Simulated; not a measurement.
# CeS2In, PBE: a self-consistent calculation at fixed positions

Program: an electronic-structure code (development build), plane waves with its own PAW datasets. The cell is a known structure type with other elements put in, then strained and with its atoms displaced. It was generated, and needn't be a real material.

## Input

Lengths are in Å, energies in eV and positions fractional. Keys for the starting density, mixing and convergence are left out.

```yaml
crystal:
  lattice:
    - [1.966453, 3.500471, -0.040721]
    - [-1.993747, 3.51623, -0.044775]
    - [0.016367, -2.427388, 7.160098]
  atoms:
    - { symbol: Ce, position: [0.482812, 0.54614, 0.494222] }
    - { symbol: S, position: [0.224781, 0.20767, 0.661993] }
    - { symbol: S, position: [0.79717, 0.765741, 0.279906] }
    - { symbol: In, position: [0.030779, 0.053208, 0.037489] }
kpoints:
  mp_grid: { grid: [5, 5, 3], shift: [0.0, 0.0, 0.5] }
magnetization:
  spin_polarized: false
scf:
  occupations: { method: methfessel_paxton, width: 0.1698 }
  lower_state_search: "off"
hamiltonian:
  pseudopotentials: { kind: paw }
  xc: pbe
basis:
  ecutwfc: 420
```

## Result

- Free energy: -13981.7752 eV per cell, -3495.4438 eV per atom (its zero depends on the PAW datasets)
- Energy extrapolated to zero smearing: -13981.7748 eV per cell
- Valence electrons: 37
- k-points at the start of the run: 38
- Spin: not polarised

Electrons near each atom are the smooth valence density's integral over a sphere (radii in Å: Ce 1.40, S 1.32, In 1.40). The spheres may overlap, only waves up to 11 Å⁻¹ are summed, and the values aren't ionic charges.

| Atom | Electrons |
|---|---|
| Ce 1 | 9.59 |
| S 2 | 5.55 |
| S 3 | 5.45 |
| In 4 | 11.33 |

Long-wave Fourier components of the smooth valence density, as its integral over the cell times exp(-iG·r), in electrons:

| h k l | d, Å | Re | Im |
|---|---|---|---|
| 0 0 1 | 7.130 | -2.38 | -3.69 |
| 0 0 2 | 3.565 | 9.02 | -5.22 |
| 1 1 -1 | 3.475 | 2.30 | -1.11 |
| 0 1 0 | 3.408 | 3.82 | -1.02 |
| 1 0 0 | 3.388 | 4.19 | -2.34 |
| 1 1 0 | 3.309 | 6.63 | -5.15 |
| 0 1 -1 | 3.305 | 7.09 | -1.97 |
| 1 0 -1 | 3.282 | 7.48 | 2.26 |
| 1 1 -2 | 2.966 | 16.6 | -3.33 |
| 0 1 1 | 2.887 | 14.4 | -3.81 |
| 1 0 1 | 2.878 | 14.9 | -1.89 |
| 0 1 -2 | 2.709 | 5.54 | 1.65 |
| 1 0 -2 | 2.693 | 4.77 | 0.77 |
| 1 1 1 | 2.680 | 4.25 | -3.51 |

This state isn't known to be the ground state.
